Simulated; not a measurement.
# P12Ti2Ag2, PBE: a self-consistent calculation at fixed positions

Program: an electronic-structure code (development build), plane waves with its own PAW datasets. The cell is a slab in vacuum. It was generated, and needn't be a real material.

## Input

Lengths are in Å, energies in eV and positions fractional. Keys for the starting density, mixing and convergence are left out.

```yaml
crystal:
  lattice:
    - [10.041067, 0.0, 0.0]
    - [-1.668374, 6.210736, 0.0]
    - [0.0, 0.0, 21.30396017]
  atoms:
    - { symbol: P, position: [0.570005, 0.635709, 0.41534634] }
    - { symbol: P, position: [0.033658, 0.407393, 0.54128631] }
    - { symbol: P, position: [0.714196, 0.205097, 0.41382175] }
    - { symbol: P, position: [0.177277, 0.96701, 0.53746124] }
    - { symbol: Ti, position: [0.881703, 0.297303, 0.47662637] }
    - { symbol: Ti, position: [0.339068, 0.074725, 0.60101315] }
    - { symbol: P, position: [0.942021, 0.599326, 0.43330995] }
    - { symbol: P, position: [0.404332, 0.371896, 0.55126067] }
    - { symbol: P, position: [0.340559, 0.22861, 0.39898685] }
    - { symbol: P, position: [0.804921, 0.995441, 0.51503201] }
    - { symbol: P, position: [0.280919, 0.674929, 0.41170617] }
    - { symbol: P, position: [0.730559, 0.413492, 0.53184922] }
    - { symbol: P, position: [0.015955, 0.1857, 0.41479511] }
    - { symbol: P, position: [0.482889, 0.961918, 0.53688908] }
    - { symbol: Ag, position: [0.141714, 0.929477, 0.41513701] }
    - { symbol: Ag, position: [0.611981, 0.702082, 0.53842553] }
kpoints:
  mp_grid: { grid: [2, 3, 1], shift: [0.5, 0.5, 0.0] }
magnetization:
  spin_polarized: false
scf:
  occupations: { method: gaussian, width: 0.0655 }
  lower_state_search: "off"
hamiltonian:
  pseudopotentials: { kind: paw }
  xc: pbe
efield:
  axis: 3
  dipole_correction: true
  amplitude: 0.018
basis:
  ecutwfc: 420
```

## Result

- Free energy: -29227.8079 eV per cell, -1826.7380 eV per atom (its zero depends on the PAW datasets)
- Energy extrapolated to zero smearing: -29227.7901 eV per cell
- Valence electrons: 122
- k-points at the start of the run: 3
- Spin: not polarised

Electrons near each atom are the smooth valence density's integral over a sphere (radii in Å: P 1.39, Ti 1.40, Ag 1.40). The spheres may overlap, only waves up to 11 Å⁻¹ are summed, and the values aren't ionic charges.

| Atom | Electrons |
|---|---|
| P 1 | 3.82 |
| P 2 | 4.35 |
| P 3 | 4.23 |
| P 4 | 4.44 |
| Ti 5 | 13.04 |
| Ti 6 | 11.59 |
| P 7 | 4.40 |
| P 8 | 4.37 |
| P 9 | 3.92 |
| P 10 | 4.54 |
| P 11 | 3.93 |
| P 12 | 4.31 |
| P 13 | 4.45 |
| P 14 | 4.36 |
| Ag 15 | 18.32 |
| Ag 16 | 18.29 |

Long-wave Fourier components of the smooth valence density, as its integral over the cell times exp(-iG·r), in electrons:

| h k l | d, Å | Re | Im |
|---|---|---|---|
| 0 0 1 | 21.304 | -110 | -8.35 |
| 0 0 2 | 10.652 | 77.3 | 12.1 |
| 1 0 0 | 9.697 | -0.58 | -4.26 |
| 1 0 1 | 8.826 | -3.16 | -13.4 |
| 1 0 -1 | 8.826 | 3.69 | 14.1 |
| 1 0 2 | 7.171 | 6.48 | 33.6 |
| 1 0 -2 | 7.171 | -5.75 | -14.5 |
| 0 0 3 | 7.101 | -37.2 | -9.16 |
| 0 1 0 | 6.211 | 14.3 | 1.09 |
| 1 -1 0 | 5.982 | 5.67 | -11.6 |
| 0 1 1 | 5.963 | -10.3 | -3.11 |
| 0 1 -1 | 5.963 | -11.8 | -0.02 |
| 1 -1 1 | 5.759 | -6.83 | 9.63 |
| 1 -1 -1 | 5.759 | -2.83 | 6.08 |

This state isn't known to be the ground state.
